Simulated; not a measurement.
# Cu2O2, PBEsol +U: a self-consistent calculation at fixed positions

Program: an electronic-structure code (development build), plane waves with its own PAW datasets. The cell is a known structure type with other elements put in, at an estimated volume. It was generated, and needn't be a real material.

## Input

Lengths are in Å, energies in eV and positions fractional. Keys for the starting density, mixing and convergence are left out.

```yaml
crystal:
  lattice:
    - [4.24173304, 2.12086652, 2.12086652]
    - [2.12086652, 4.24173304, 2.12086652]
    - [2.12086652, 2.12086652, 4.24173304]
  atoms:
    - { symbol: Cu, position: [0.0, 0.0, 0.0], spin: 1.0 }
    - { symbol: Cu, position: [0.5, 0.5, 0.5], spin: -1.0 }
    - { symbol: O, position: [0.25, 0.25, 0.25] }
    - { symbol: O, position: [0.75, 0.75, 0.75] }
kpoints:
  mp_grid: { grid: [7, 7, 7], shift: [0.5, 0.5, 0.5] }
magnetization:
  spin_polarized: true
scf:
  occupations: { method: fermi_dirac }
hamiltonian:
  pseudopotentials: { kind: paw }
  xc: pbesol
  hubbard:
    projectors: all-electron-ortho-atomic
    sites: [{ species: Cu, l: d, u_eff: 6.34 }]
basis:
  ecutwfc: 420
```

## Result

- Free energy: -14293.2431 eV per cell, -3573.3108 eV per atom (its zero depends on the PAW datasets)
- Energy extrapolated to zero smearing: -14293.2059 eV per cell
- Valence electrons: 50
- k-points at the start of the run: 172 (the crystal's symmetry wasn't imposed)
- Spin: collinear
- Total spin moment of the cell: about -1.3 μB

Electrons near each atom are the smooth valence density's integral over a sphere (radii in Å: Cu 1.40, O 0.95). The spheres may overlap, only waves up to 11 Å⁻¹ are summed, and the values aren't ionic charges. The spin moments are the program's own, from other spheres that don't overlap.

| Atom | Electrons | Spin moment, μB |
|---|---|---|
| Cu 1 | 18.66 | -0.33 |
| Cu 2 | 18.66 | -0.33 |
| O 3 | 5.54 | -0.31 |
| O 4 | 5.54 | -0.31 |

Long-wave Fourier components of the smooth valence density, as its integral over the cell times exp(-iG·r), in electrons:

| h k l | d, Å | Re | Im |
|---|---|---|---|
| 0 1 1 | 2.449 | 18.8 | 0.00 |
| 1 0 1 | 2.449 | 18.8 | 0.00 |
| 1 1 0 | 2.449 | 18.8 | 0.00 |
| 2 2 2 | 2.449 | 18.7 | 0.00 |
| 1 2 1 | 2.121 | 30.2 | 0.00 |
| 2 1 1 | 2.121 | 30.2 | 0.00 |
| 1 1 2 | 2.121 | 30.2 | 0.00 |
| 0 1 -1 | 1.500 | 20.8 | 0.00 |
| 1 -1 0 | 1.500 | 20.8 | 0.00 |
| 1 0 -1 | 1.500 | 20.8 | 0.00 |
| 2 3 3 | 1.500 | 20.8 | 0.00 |
| 3 2 3 | 1.500 | 20.8 | 0.00 |
| 3 3 2 | 1.500 | 20.8 | 0.00 |
| 0 0 2 | 1.279 | 11.6 | 0.00 |

This state isn't known to be the ground state.
